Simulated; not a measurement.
# In2Ge2O7, PBE with spin-orbit coupling: a self-consistent calculation at fixed positions

Program: an electronic-structure code (development build), plane waves with its own PAW datasets. The cell is a known structure type with other elements put in, at an estimated volume. It was generated, and needn't be a real material.

## Input

Lengths are in Å, energies in eV and positions fractional. Keys for the starting density, mixing and convergence are left out.

```yaml
crystal:
  lattice:
    - [3.362228, 4.365924, 0.0]
    - [3.362228, -4.365924, 0.0]
    - [1.069702, 0.0, -4.655636]
  atoms:
    - { symbol: In, position: [0.30771, 0.69229, 0.0] }
    - { symbol: In, position: [0.69229, 0.30771, 0.0] }
    - { symbol: Ge, position: [0.2203, 0.2203, 0.5899] }
    - { symbol: Ge, position: [0.7797, 0.7797, 0.4101] }
    - { symbol: O, position: [0.0, 0.0, 0.5] }
    - { symbol: O, position: [0.3902, 0.3902, 0.2823] }
    - { symbol: O, position: [0.6098, 0.6098, 0.7177] }
    - { symbol: O, position: [0.3912, 0.0784, 0.7817] }
    - { symbol: O, position: [0.9216, 0.6088, 0.2183] }
    - { symbol: O, position: [0.6088, 0.9216, 0.2183] }
    - { symbol: O, position: [0.0784, 0.3912, 0.7817] }
kpoints:
  mp_grid: { grid: [4, 4, 4], shift: [0.0, 0.0, 0.5] }
magnetization:
  noncollinear: true
  spin_orbit: true
scf:
  occupations: { method: fermi_dirac }
hamiltonian:
  pseudopotentials: { kind: paw_fr }
  xc: pbe
basis:
  ecutwfc: 420
```

## Result

- Free energy: -23759.9882 eV per cell, -2159.9989 eV per atom (its zero depends on the PAW datasets)
- Energy extrapolated to zero smearing: -23759.9882 eV per cell
- Valence electrons: 96
- k-points at the start of the run: 20
- Spin: spinor wavefunctions, with every site's spin moment under 0.01 μB

Electrons near each atom are the smooth valence density's integral over a sphere (radii in Å: In 1.40, Ge 1.40, O 0.95). The spheres may overlap, only waves up to 11 Å⁻¹ are summed, and the values aren't ionic charges.

| Atom | Electrons |
|---|---|
| In 1 | 11.48 |
| In 2 | 11.48 |
| Ge 3 | 16.50 |
| Ge 4 | 16.50 |
| O 5 | 6.08 |
| O 6 | 5.89 |
| O 7 | 5.89 |
| O 8 | 5.85 |
| O 9 | 5.85 |
| O 10 | 5.85 |
| O 11 | 5.85 |

Long-wave Fourier components of the smooth valence density, as its integral over the cell times exp(-iG·r), in electrons:

| h k l | d, Å | Re | Im |
|---|---|---|---|
| 0 1 0 | 5.242 | -4.80 | 0.00 |
| 1 0 0 | 5.242 | -4.80 | 0.00 |
| 0 0 1 | 4.656 | -2.90 | 0.00 |
| 1 -1 0 | 4.366 | 15.9 | 0.00 |
| 0 1 1 | 3.839 | 2.89 | 0.00 |
| 1 0 1 | 3.839 | 2.89 | 0.00 |
| 1 1 0 | 3.277 | -14.7 | 0.00 |
| 0 1 -1 | 3.207 | -26.4 | 0.00 |
| 1 0 -1 | 3.207 | -26.4 | 0.00 |
| 1 -1 1 | 3.185 | -36.2 | 0.00 |
| 1 -1 -1 | 3.185 | -36.2 | 0.00 |
| 1 1 1 | 3.016 | 37.4 | 0.00 |
| 1 -2 0 | 2.660 | 11.5 | 0.00 |
| 2 -1 0 | 2.660 | 11.5 | 0.00 |

This state isn't known to be the ground state.
